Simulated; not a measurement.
# Co2Sb2S2, PBE: a self-consistent calculation at fixed positions

Program: an electronic-structure code (development build), plane waves with its own PAW datasets. The cell is a slab in vacuum. It was generated, and needn't be a real material.

## Input

Lengths are in Å, energies in eV and positions fractional. Keys for the starting density, mixing and convergence are left out.

```yaml
crystal:
  lattice:
    - [5.00867, 0.0, 0.0]
    - [0.009745, -3.719241, 0.0]
    - [0.0, 0.0, 14.898081]
  atoms:
    - { symbol: Co, position: [0.269436, 0.021251, 0.300995] }
    - { symbol: Co, position: [0.721809, 0.490776, 0.097988] }
    - { symbol: Sb, position: [0.04696, 0.013769, 0.047484] }
    - { symbol: Sb, position: [0.953431, 0.487603, 0.251887] }
    - { symbol: S, position: [0.466183, 0.01831, 0.157183] }
    - { symbol: S, position: [0.533618, 0.50015, 0.36514] }
kpoints:
  mp_grid: { grid: [4, 5, 1], shift: [0.5, 0.0, 0.0] }
magnetization:
  spin_polarized: false
scf:
  occupations: { method: fermi_dirac }
  lower_state_search: "off"
hamiltonian:
  pseudopotentials: { kind: paw }
  xc: pbe
basis:
  ecutwfc: 420
```

## Result

- Free energy: -25024.3779 eV per cell, -4170.7296 eV per atom (its zero depends on the PAW datasets)
- Energy extrapolated to zero smearing: -25024.2672 eV per cell
- Valence electrons: 76
- k-points at the start of the run: 10
- Spin: not polarised

Electrons near each atom are the smooth valence density's integral over a sphere (radii in Å: Co 1.39, Sb 1.40, S 1.32). The spheres may overlap, only waves up to 11 Å⁻¹ are summed, and the values aren't ionic charges.

| Atom | Electrons |
|---|---|
| Co 1 | 16.58 |
| Co 2 | 16.63 |
| Sb 3 | 13.03 |
| Sb 4 | 13.07 |
| S 5 | 5.28 |
| S 6 | 5.14 |

Long-wave Fourier components of the smooth valence density, as its integral over the cell times exp(-iG·r), in electrons:

| h k l | d, Å | Re | Im |
|---|---|---|---|
| 0 0 1 | 14.898 | 21.5 | -53.6 |
| 0 0 2 | 7.449 | -12.5 | -12.4 |
| 1 0 0 | 5.009 | 9.83 | -0.12 |
| 0 0 3 | 4.966 | 15.3 | -6.52 |
| 1 0 1 | 4.747 | 6.44 | 7.49 |
| 1 0 -1 | 4.747 | 12.9 | 16.8 |
| 1 0 2 | 4.156 | 19.2 | 5.82 |
| 1 0 -2 | 4.156 | -17.7 | 15.3 |
| 0 0 4 | 3.724 | 1.54 | -30.4 |
| 0 1 0 | 3.719 | -0.16 | -4.75 |
| 0 1 1 | 3.608 | -5.10 | 0.80 |
| 0 1 -1 | 3.608 | 2.02 | -3.05 |
| 1 0 3 | 3.526 | 22.0 | -9.44 |
| 1 0 -3 | 3.526 | -9.72 | -21.0 |

This state isn't known to be the ground state.
